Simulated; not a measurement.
# Er6PTe2Ni2, r2SCAN: a self-consistent calculation at fixed positions

Program: an electronic-structure code (development build), plane waves with its own PAW datasets. The cell is a crystal's, with a point defect. It was generated, and needn't be a real material.

## Input

Lengths are in Å, energies in eV and positions fractional. Keys for the starting density, mixing and convergence are left out.

```yaml
crystal:
  lattice:
    - [0.085089, 3.898774, -0.003812]
    - [7.335517, -1.78396, 4.478293]
    - [7.696348, 2.124189, -4.926638]
  atoms:
    - { symbol: Er, position: [0.319665, 0.811249, 0.180878] }
    - { symbol: Er, position: [0.947387, 0.117806, 0.242507] }
    - { symbol: Er, position: [0.926227, 0.760947, 0.868691] }
    - { symbol: Er, position: [0.580029, 0.725165, 0.564416] }
    - { symbol: P, position: [0.582788, 0.439375, 0.258916] }
    - { symbol: Er, position: [0.745778, 0.106426, 0.630349] }
    - { symbol: Er, position: [0.72369, 0.358505, 0.897693] }
    - { symbol: Te, position: [0.087206, 0.084275, 0.926783] }
    - { symbol: Te, position: [0.991277, 0.487091, 0.515273] }
    - { symbol: Ni, position: [0.228763, 0.99548, 0.484742] }
    - { symbol: Ni, position: [0.248108, 0.511204, 0.016051] }
kpoints:
  mp_grid: { grid: [5, 3, 3], shift: [0.0, 0.0, 0.0] }
magnetization:
  spin_polarized: false
scf:
  occupations: { method: fermi_dirac }
  lower_state_search: standard
hamiltonian:
  pseudopotentials: { kind: paw }
  xc: r2scan
basis:
  ecutwfc: 500
```

## Result

- Free energy: -99025.5192 eV per cell, -9002.3199 eV per atom (its zero depends on the PAW datasets)
- Energy extrapolated to zero smearing: -99024.3839 eV per cell
- Valence electrons: 205
- k-points at the start of the run: 23
- Spin: not polarised

Electrons near each atom are the smooth valence density's integral over a sphere (radii in Å: Er 1.40, P 1.39, Te 1.40, Ni 1.38). The spheres may overlap, only waves up to 11 Å⁻¹ are summed, and the values aren't ionic charges.

| Atom | Electrons |
|---|---|
| Er 1 | 19.96 |
| Er 2 | 20.02 |
| Er 3 | 20.03 |
| Er 4 | 19.99 |
| P 5 | 4.05 |
| Er 6 | 20.03 |
| Er 7 | 20.03 |
| Te 8 | 14.36 |
| Te 9 | 14.28 |
| Ni 10 | 17.62 |
| Ni 11 | 17.48 |

Long-wave Fourier components of the smooth valence density, as its integral over the cell times exp(-iG·r), in electrons:

| h k l | d, Å | Re | Im |
|---|---|---|---|
| 0 0 1 | 8.179 | 5.27 | 11.5 |
| 0 1 0 | 7.755 | 18.0 | 8.67 |
| 0 1 1 | 7.501 | -20.5 | -15.9 |
| 0 1 -1 | 4.694 | -22.4 | 4.09 |
| 0 1 2 | 4.526 | -12.4 | -4.37 |
| 0 2 1 | 4.309 | -11.5 | 11.3 |
| 0 0 2 | 4.089 | 32.1 | -3.29 |
| 0 2 0 | 3.878 | 6.70 | -15.1 |
| 1 0 1 | 3.812 | -22.8 | -11.3 |
| 0 2 2 | 3.750 | 14.1 | 2.91 |
| 1 -1 0 | 3.731 | -9.53 | 12.5 |
| 1 0 0 | 3.598 | 25.7 | 4.31 |
| 1 -1 1 | 3.598 | 22.7 | -4.17 |
| 1 0 2 | 3.328 | -8.91 | 10.5 |

This state isn't known to be the ground state.
